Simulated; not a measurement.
# O8Tb2Sb2, a composed functional: a self-consistent calculation at fixed positions

Program: an electronic-structure code (development build), plane waves with its own PAW datasets. The cell is a known structure type with other elements put in, at an estimated volume. It was generated, and needn't be a real material.

## Input

Lengths are in Å, energies in eV and positions fractional. Keys for the starting density, mixing and convergence are left out.

```yaml
crystal:
  lattice:
    - [0.0, 5.057355, 3.210559]
    - [0.0, -5.057355, 3.210559]
    - [5.120337, 0.0, -3.210559]
  atoms:
    - { symbol: O, position: [0.51, 0.332, 0.18] }
    - { symbol: O, position: [0.152, 0.33, 0.82] }
    - { symbol: O, position: [0.67, 0.848, 0.18] }
    - { symbol: O, position: [0.668, 0.49, 0.82] }
    - { symbol: O, position: [0.24, 0.918, 0.32] }
    - { symbol: O, position: [0.598, 0.92, 0.68] }
    - { symbol: O, position: [0.08, 0.402, 0.32] }
    - { symbol: O, position: [0.082, 0.76, 0.68] }
    - { symbol: Tb, position: [0.0, 0.0, 0.0] }
    - { symbol: Tb, position: [0.75, 0.25, 0.5] }
    - { symbol: Sb, position: [0.5, 0.5, 0.0] }
    - { symbol: Sb, position: [0.25, 0.75, 0.5] }
kpoints:
  mp_grid: { grid: [4, 4, 4], shift: [0.5, 0.5, 0.0] }
magnetization:
  spin_polarized: false
scf:
  occupations: { method: fermi_dirac }
  lower_state_search: "off"
hamiltonian:
  pseudopotentials: { kind: paw }
  xc: { exchange: { slater: 0.29, pbe: 0.71 }, correlation: lda }
basis:
  ecutwfc: 420
```

## Result

- Free energy: -37380.5108 eV per cell, -3115.0426 eV per atom (its zero depends on the PAW datasets)
- Energy extrapolated to zero smearing: -37379.6666 eV per cell
- Valence electrons: 116
- k-points at the start of the run: 15
- Spin: not polarised

Electrons near each atom are the smooth valence density's integral over a sphere (radii in Å: O 0.95, Tb 1.40, Sb 1.40). The spheres may overlap, only waves up to 11 Å⁻¹ are summed, and the values aren't ionic charges.

| Atom | Electrons |
|---|---|
| O 1 | 5.95 |
| O 2 | 5.95 |
| O 3 | 5.95 |
| O 4 | 5.95 |
| O 5 | 5.95 |
| O 6 | 5.95 |
| O 7 | 5.95 |
| O 8 | 5.95 |
| Tb 9 | 16.73 |
| Tb 10 | 16.73 |
| Sb 11 | 16.33 |
| Sb 12 | 16.33 |

Long-wave Fourier components of the smooth valence density, as its integral over the cell times exp(-iG·r), in electrons:

| h k l | d, Å | Re | Im |
|---|---|---|---|
| 0 1 0 | 4.791 | 1.32 | -1.32 |
| 0 1 -1 | 4.791 | 1.32 | 1.32 |
| 1 0 0 | 4.791 | 1.32 | 1.32 |
| 1 0 -1 | 4.791 | 1.32 | -1.32 |
| 1 -1 1 | 3.598 | 53.3 | 0.00 |
| 1 -1 -1 | 3.598 | 53.3 | 0.00 |
| 0 1 1 | 2.889 | -4.56 | -4.56 |
| 0 1 -2 | 2.889 | -4.56 | 4.56 |
| 1 0 1 | 2.889 | -4.56 | 4.56 |
| 1 0 -2 | 2.889 | -4.56 | -4.56 |
| 1 -2 0 | 2.866 | -4.78 | 4.78 |
| 1 -2 1 | 2.866 | -4.78 | -4.78 |
| 2 -1 0 | 2.866 | -4.78 | 4.78 |
| 2 -1 -1 | 2.866 | -4.78 | -4.78 |

This state isn't known to be the ground state.
